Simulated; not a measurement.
# AsPbBe2, a composed functional: a self-consistent calculation at fixed positions

Program: an electronic-structure code (development build), plane waves with its own PAW datasets. The cell is a known structure type with other elements put in, then strained and with its atoms displaced. It was generated, and needn't be a real material.

## Input

Lengths are in Å, energies in eV and positions fractional. Keys for the starting density, mixing and convergence are left out.

```yaml
crystal:
  lattice:
    - [1.777511, 3.169489, 0.103998]
    - [-1.807195, 3.186628, -0.120564]
    - [-1.417837, 1.051758, 6.059224]
  atoms:
    - { symbol: As, position: [0.490563, 0.997539, 0.501822] }
    - { symbol: Pb, position: [0.024097, 0.99223, 0.995599] }
    - { symbol: Be, position: [0.242904, 0.543098, 0.697336] }
    - { symbol: Be, position: [0.75628, 0.459533, 0.309839] }
kpoints:
  mp_grid: { grid: [6, 6, 3], shift: [0.0, 0.5, 0.5] }
magnetization:
  spin_polarized: false
scf:
  occupations: { method: gaussian, width: 0.0638 }
  lower_state_search: "off"
hamiltonian:
  pseudopotentials: { kind: paw }
  xc: { exchange: { rpbe: 0.25, pbe: 0.75 }, correlation: lda }
basis:
  ecutwfc: 420
```

## Result

- Free energy: -17092.1402 eV per cell, -4273.0350 eV per atom (its zero depends on the PAW datasets)
- Energy extrapolated to zero smearing: -17092.1383 eV per cell
- Valence electrons: 33
- k-points at the start of the run: 54
- Spin: not polarised

Electrons near each atom are the smooth valence density's integral over a sphere (radii in Å: As 1.40, Pb 1.40, Be 1.31). The spheres may overlap, only waves up to 11 Å⁻¹ are summed, and the values aren't ionic charges.

| Atom | Electrons |
|---|---|
| As 1 | 14.28 |
| Pb 2 | 12.09 |
| Be 3 | 1.77 |
| Be 4 | 1.73 |

Long-wave Fourier components of the smooth valence density, as its integral over the cell times exp(-iG·r), in electrons:

| h k l | d, Å | Re | Im |
|---|---|---|---|
| 0 0 1 | 6.138 | -2.72 | 0.50 |
| 1 1 0 | 3.134 | -2.33 | -1.58 |
| 1 0 0 | 3.108 | -2.61 | -1.80 |
| 0 0 2 | 3.069 | 17.1 | 0.23 |
| 0 1 0 | 3.060 | 16.8 | 0.55 |
| 0 1 1 | 3.022 | -2.58 | 0.52 |
| 1 1 1 | 3.000 | 16.5 | 0.12 |
| 1 0 -1 | 2.846 | 15.8 | -0.60 |
| 1 0 1 | 2.705 | 16.7 | -0.39 |
| 1 1 -1 | 2.621 | 16.1 | -0.03 |
| 0 1 -1 | 2.522 | -2.47 | -0.10 |
| 0 1 2 | 2.460 | 14.9 | 0.51 |
| 1 1 2 | 2.401 | -2.67 | -0.74 |
| 1 0 -2 | 2.256 | -2.79 | -1.73 |

This state isn't known to be the ground state.
